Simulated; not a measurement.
# HoNiSb, PBEsol: a self-consistent calculation at fixed positions

Program: an electronic-structure code (development build), plane waves with its own PAW datasets. The cell matches entry 1538984 of the Crystallography Open Database, at 1.036 times its volume per atom.

## Input

Lengths are in Å, energies in eV and positions fractional. Keys for the starting density, mixing and convergence are left out.

```yaml
crystal:
  lattice:
    - [0.0, 3.168144, 3.168144]
    - [3.168144, 0.0, 3.168144]
    - [3.168144, 3.168144, 0.0]
  atoms:
    - { symbol: Ho, position: [0.5, 0.5, 0.5] }
    - { symbol: Ni, position: [0.25, 0.25, 0.25] }
    - { symbol: Sb, position: [0.0, 0.0, 0.0] }
kpoints:
  mp_grid: { grid: [5, 5, 5], shift: [0.0, 0.0, 0.0] }
magnetization:
  spin_polarized: false
scf:
  occupations: { method: cold, width: 0.0174 }
  lower_state_search: "off"
hamiltonian:
  pseudopotentials: { kind: paw }
  xc: pbesol
basis:
  ecutwfc: 420
```

## Result

- Free energy: -23420.6365 eV per cell, -7806.8788 eV per atom (its zero depends on the PAW datasets)
- Energy extrapolated to zero smearing: -23420.6365 eV per cell
- Valence electrons: 54
- k-points at the start of the run: 10
- Spin: not polarised

Electrons near each atom are the smooth valence density's integral over a sphere (radii in Å: Ho 1.40, Ni 1.38, Sb 1.40). The spheres may overlap, only waves up to 11 Å⁻¹ are summed, and the values aren't ionic charges.

| Atom | Electrons |
|---|---|
| Ho 1 | 19.09 |
| Ni 2 | 17.76 |
| Sb 3 | 13.26 |

Long-wave Fourier components of the smooth valence density, as its integral over the cell times exp(-iG·r), in electrons:

| h k l | d, Å | Re | Im |
|---|---|---|---|
| 0 0 1 | 3.658 | -5.00 | -14.8 |
| 0 1 0 | 3.658 | -5.00 | -14.8 |
| 1 0 0 | 3.658 | -5.00 | -14.8 |
| 1 1 1 | 3.658 | -5.00 | 14.8 |
| 0 1 1 | 3.168 | 9.36 | 0.00 |
| 1 0 1 | 3.168 | 9.36 | 0.00 |
| 1 1 0 | 3.168 | 9.36 | 0.00 |
| 0 1 -1 | 2.240 | 28.7 | 0.00 |
| 1 0 -1 | 2.240 | 28.7 | 0.00 |
| 1 1 2 | 2.240 | 28.7 | 0.00 |
| 1 -1 0 | 2.240 | 28.7 | 0.00 |
| 1 2 1 | 2.240 | 28.7 | 0.00 |
| 2 1 1 | 2.240 | 28.7 | 0.00 |
| 0 1 2 | 1.911 | -3.38 | 9.99 |

This state isn't known to be the ground state.
